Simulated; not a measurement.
# Si2Tb, PBE: a self-consistent calculation at fixed positions

Program: an electronic-structure code (development build), plane waves with its own PAW datasets. The cell matches entry 4344492 of the Crystallography Open Database, at 0.987 times its volume per atom.

## Input

Lengths are in Å, energies in eV and positions fractional. Keys for the starting density, mixing and convergence are left out.

```yaml
crystal:
  lattice:
    - [3.822925, 0.0, 0.0]
    - [-1.911462, 3.310752, 0.0]
    - [0.0, 0.0, 4.121591]
  atoms:
    - { symbol: Si, position: [0.3333, 0.6667, 0.5] }
    - { symbol: Si, position: [0.6666, 0.3333, 0.5] }
    - { symbol: Tb, position: [0.0, 0.0, 0.0] }
kpoints:
  mp_grid: { grid: [5, 5, 5], shift: [0.0, 0.0, 0.5] }
magnetization:
  spin_polarized: false
scf:
  occupations: { method: fermi_dirac }
  lower_state_search: "off"
hamiltonian:
  pseudopotentials: { kind: paw }
  xc: pbe
basis:
  ecutwfc: 420
```

## Result

- Free energy: -11212.0289 eV per cell, -3737.3430 eV per atom (its zero depends on the PAW datasets)
- Energy extrapolated to zero smearing: -11211.6676 eV per cell
- Valence electrons: 27
- k-points at the start of the run: 27
- Spin: not polarised

Electrons near each atom are the smooth valence density's integral over a sphere (radii in Å: Si 1.40, Tb 1.40). The spheres may overlap, only waves up to 11 Å⁻¹ are summed, and the values aren't ionic charges.

| Atom | Electrons |
|---|---|
| Si 1 | 3.96 |
| Si 2 | 3.96 |
| Tb 3 | 17.02 |

Long-wave Fourier components of the smooth valence density, as its integral over the cell times exp(-iG·r), in electrons:

| h k l | d, Å | Re | Im |
|---|---|---|---|
| 0 0 1 | 4.122 | 10.1 | 0.00 |
| 0 1 0 | 3.311 | 11.1 | 0.00 |
| 1 0 0 | 3.311 | 11.1 | 0.00 |
| 1 -1 0 | 3.311 | 11.1 | 0.00 |
| 0 1 1 | 2.581 | 10.9 | 0.00 |
| 0 1 -1 | 2.581 | 10.9 | 0.00 |
| 1 0 1 | 2.581 | 10.9 | 0.00 |
| 1 0 -1 | 2.581 | 10.9 | 0.00 |
| 1 -1 1 | 2.581 | 10.9 | 0.00 |
| 1 -1 -1 | 2.581 | 10.9 | 0.00 |
| 0 0 2 | 2.061 | 8.16 | 0.00 |
| 1 1 0 | 1.911 | 7.10 | 0.00 |
| 1 -2 0 | 1.911 | 7.10 | 0.00 |
| 2 -1 0 | 1.911 | 7.10 | 0.00 |

This state isn't known to be the ground state.
